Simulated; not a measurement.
# Sc3Ag3In3, r2SCAN: a self-consistent calculation at fixed positions

Program: an electronic-structure code (development build), plane waves with its own PAW datasets. The cell is a known structure type with other elements put in, then strained and with its atoms displaced. It was generated, and needn't be a real material.

## Input

Lengths are in Å, energies in eV and positions fractional. Keys for the starting density, mixing and convergence are left out.

```yaml
crystal:
  lattice:
    - [3.444745, 6.074051, 0.069075]
    - [-3.534874, 6.126087, -0.081213]
    - [0.092078, -0.004294, 4.337424]
  atoms:
    - { symbol: Sc, position: [0.536844, 0.44256, 0.479393] }
    - { symbol: Sc, position: [0.425495, 0.990666, 0.48027] }
    - { symbol: Sc, position: [0.991964, 0.592576, 0.461577] }
    - { symbol: Ag, position: [0.283519, 0.746238, 0.98832] }
    - { symbol: Ag, position: [0.743895, 0.01429, 0.044184] }
    - { symbol: Ag, position: [0.999914, 0.244606, 0.965164] }
    - { symbol: In, position: [0.648857, 0.691664, 0.970486] }
    - { symbol: In, position: [0.311154, 0.361628, 0.968215] }
    - { symbol: In, position: [0.982038, 0.947935, 0.528479] }
kpoints:
  mp_grid: { grid: [3, 3, 4], shift: [0.0, 0.0, 0.5] }
magnetization:
  spin_polarized: false
scf:
  occupations: { method: fermi_dirac, width: 0.1279 }
  lower_state_search: "off"
hamiltonian:
  pseudopotentials: { kind: paw }
  xc: r2scan
basis:
  ecutwfc: 500
```

## Result

- Free energy: -46070.4153 eV per cell, -5118.9350 eV per atom (its zero depends on the PAW datasets)
- Energy extrapolated to zero smearing: -46070.2751 eV per cell
- Valence electrons: 129
- k-points at the start of the run: 18
- Spin: not polarised

Electrons near each atom are the smooth valence density's integral over a sphere (radii in Å: Sc 1.40, Ag 1.40, In 1.40). The spheres may overlap, only waves up to 11 Å⁻¹ are summed, and the values aren't ionic charges.

| Atom | Electrons |
|---|---|
| Sc 1 | 9.39 |
| Sc 2 | 9.38 |
| Sc 3 | 9.55 |
| Ag 4 | 18.39 |
| Ag 5 | 18.28 |
| Ag 6 | 18.11 |
| In 7 | 11.87 |
| In 8 | 11.79 |
| In 9 | 11.75 |

Long-wave Fourier components of the smooth valence density, as its integral over the cell times exp(-iG·r), in electrons:

| h k l | d, Å | Re | Im |
|---|---|---|---|
| 1 1 0 | 6.100 | 10.2 | 3.29 |
| 0 1 0 | 6.094 | 9.26 | 6.34 |
| 1 0 0 | 6.016 | 5.03 | -1.33 |
| 0 0 1 | 4.334 | 31.1 | 1.74 |
| 0 1 -1 | 3.597 | 0.68 | -1.43 |
| 1 0 1 | 3.579 | 4.73 | 1.96 |
| 1 1 -1 | 3.536 | -3.01 | -9.02 |
| 1 2 0 | 3.536 | 4.37 | 15.5 |
| 1 1 1 | 3.531 | 10.6 | -5.03 |
| 2 1 0 | 3.490 | -3.82 | -10.9 |
| 1 -1 0 | 3.487 | 3.71 | 23.4 |
| 0 1 1 | 3.470 | 4.06 | -6.47 |
| 1 0 -1 | 3.458 | -4.97 | -3.79 |
| 2 2 0 | 3.050 | -4.10 | 3.92 |

This state isn't known to be the ground state.
